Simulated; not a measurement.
# Au2SrSi2, a composed functional: a self-consistent calculation at fixed positions

Program: an electronic-structure code (development build), plane waves with its own PAW datasets. The cell matches entry 7209413 of the Crystallography Open Database, at 0.988 times its volume per atom.

## Input

Lengths are in Å, energies in eV and positions fractional. Keys for the starting density, mixing and convergence are left out.

```yaml
crystal:
  lattice:
    - [0.0, 4.352497, 0.0]
    - [4.352497, 0.0, 0.0]
    - [2.176249, 2.176249, -5.049694]
  atoms:
    - { symbol: Au, position: [0.75, 0.25, 0.5] }
    - { symbol: Au, position: [0.25, 0.75, 0.5] }
    - { symbol: Sr, position: [0.0, 0.0, 0.0] }
    - { symbol: Si, position: [0.363, 0.363, 0.274] }
    - { symbol: Si, position: [0.637, 0.637, 0.726] }
kpoints:
  mp_grid: { grid: [5, 5, 4], shift: [0.5, 0.5, 0.0] }
magnetization:
  spin_polarized: false
scf:
  occupations: { method: fermi_dirac }
  lower_state_search: "off"
hamiltonian:
  pseudopotentials: { kind: paw }
  xc: { exchange: { rpw86: 0.89, rpbe: 0.11 }, correlation: pbe }
basis:
  ecutwfc: 420
```

## Result

- Free energy: -31316.6852 eV per cell, -6263.3370 eV per atom (its zero depends on the PAW datasets)
- Energy extrapolated to zero smearing: -31316.6597 eV per cell
- Valence electrons: 56
- k-points at the start of the run: 33
- Spin: not polarised

Electrons near each atom are the smooth valence density's integral over a sphere (radii in Å: Au 1.40, Sr 1.40, Si 1.40). The spheres may overlap, only waves up to 11 Å⁻¹ are summed, and the values aren't ionic charges.

| Atom | Electrons |
|---|---|
| Au 1 | 18.16 |
| Au 2 | 18.16 |
| Sr 3 | 8.10 |
| Si 4 | 3.64 |
| Si 5 | 3.64 |

Long-wave Fourier components of the smooth valence density, as its integral over the cell times exp(-iG·r), in electrons:

| h k l | d, Å | Re | Im |
|---|---|---|---|
| 0 0 1 | 5.050 | -25.1 | 0.00 |
| 0 1 0 | 3.997 | 3.57 | 0.00 |
| 0 1 1 | 3.997 | 3.57 | 0.00 |
| 1 0 0 | 3.997 | 3.57 | 0.00 |
| 1 0 1 | 3.997 | 3.57 | 0.00 |
| 1 -1 0 | 3.078 | -16.9 | 0.00 |
| 1 1 1 | 3.078 | -16.9 | 0.00 |
| 0 1 -1 | 2.663 | 5.12 | 0.00 |
| 1 0 -1 | 2.663 | 5.12 | 0.00 |
| 0 1 2 | 2.663 | 5.12 | 0.00 |
| 1 0 2 | 2.663 | 5.12 | 0.00 |
| 1 1 0 | 2.628 | 24.2 | 0.00 |
| 1 -1 1 | 2.628 | 24.2 | 0.00 |
| 1 -1 -1 | 2.628 | 24.2 | 0.00 |

This state isn't known to be the ground state.
